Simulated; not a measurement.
# Zn6Mo2N7, a composed functional: a self-consistent calculation at fixed positions

Program: an electronic-structure code (development build), plane waves with its own PAW datasets. The cell is a crystal's, with a point defect. It was generated, and needn't be a real material.

## Input

Lengths are in Å, energies in eV and positions fractional. Keys for the starting density, mixing and convergence are left out.

```yaml
crystal:
  lattice:
    - [6.59662, -0.056947, 0.073168]
    - [-0.04933, 5.788029, 0.095207]
    - [0.059342, 0.08914, 5.401399]
  atoms:
    - { symbol: Zn, position: [0.259528, 0.834215, 0.646583] }
    - { symbol: Zn, position: [0.242486, 0.143994, 0.166328] }
    - { symbol: Zn, position: [0.76034, 0.853247, 0.667462] }
    - { symbol: Zn, position: [0.760044, 0.165794, 0.158152] }
    - { symbol: Zn, position: [0.998504, 0.323302, 0.675244] }
    - { symbol: Zn, position: [0.508163, 0.714184, 0.182186] }
    - { symbol: Mo, position: [0.007888, 0.671566, 0.148806] }
    - { symbol: Mo, position: [0.490089, 0.297964, 0.653279] }
    - { symbol: "N", position: [0.754136, 0.849764, 0.040212] }
    - { symbol: "N", position: [0.7476, 0.145686, 0.546114] }
    - { symbol: "N", position: [0.239904, 0.842904, 0.042356] }
    - { symbol: "N", position: [0.252345, 0.161601, 0.523583] }
    - { symbol: "N", position: [0.493197, 0.712779, 0.611141] }
    - { symbol: "N", position: [0.997005, 0.680958, 0.575824] }
    - { symbol: "N", position: [0.481763, 0.312328, 0.072255] }
kpoints:
  mp_grid: { grid: [3, 3, 4], shift: [0.0, 0.5, 0.5] }
magnetization:
  spin_polarized: false
scf:
  occupations: { method: methfessel_paxton, width: 0.011 }
  lower_state_search: "off"
hamiltonian:
  pseudopotentials: { kind: paw }
  xc: { exchange: slater, correlation: lyp }
basis:
  ecutwfc: 420
```

## Result

- Free energy: -31437.2963 eV per cell, -2095.8198 eV per atom (its zero depends on the PAW datasets)
- Energy extrapolated to zero smearing: -31437.2962 eV per cell
- Valence electrons: 135
- k-points at the start of the run: 18
- Spin: not polarised

Electrons near each atom are the smooth valence density's integral over a sphere (radii in Å: Zn 1.40, Mo 1.40, N 1.02). The spheres may overlap, only waves up to 11 Å⁻¹ are summed, and the values aren't ionic charges.

| Atom | Electrons |
|---|---|
| Zn 1 | 12.38 |
| Zn 2 | 12.03 |
| Zn 3 | 12.37 |
| Zn 4 | 11.53 |
| Zn 5 | 11.33 |
| Zn 6 | 11.46 |
| Mo 7 | 12.59 |
| Mo 8 | 12.65 |
| N 9 | 4.83 |
| N 10 | 4.89 |
| N 11 | 4.92 |
| N 12 | 4.92 |
| N 13 | 4.81 |
| N 14 | 4.70 |
| N 15 | 4.65 |

Long-wave Fourier components of the smooth valence density, as its integral over the cell times exp(-iG·r), in electrons:

| h k l | d, Å | Re | Im |
|---|---|---|---|
| 1 0 0 | 6.595 | -3.06 | -1.28 |
| 0 1 0 | 5.785 | 13.4 | 4.53 |
| 0 0 1 | 5.398 | -4.17 | 2.25 |
| 1 -1 0 | 4.388 | -2.69 | -2.31 |
| 1 1 0 | 4.311 | -1.96 | 3.95 |
| 1 0 1 | 4.224 | -1.25 | 3.02 |
| 1 0 -1 | 4.132 | 1.15 | -0.09 |
| 0 1 1 | 4.014 | 1.61 | 2.33 |
| 0 1 -1 | 3.883 | -0.32 | 5.63 |
| 1 1 1 | 3.436 | -1.11 | 0.88 |
| 1 -1 -1 | 3.422 | 4.16 | -1.48 |
| 1 -1 1 | 3.388 | -1.08 | -3.88 |
| 1 1 -1 | 3.306 | 3.29 | 3.68 |
| 2 0 0 | 3.297 | -4.57 | 2.96 |

This state isn't known to be the ground state.
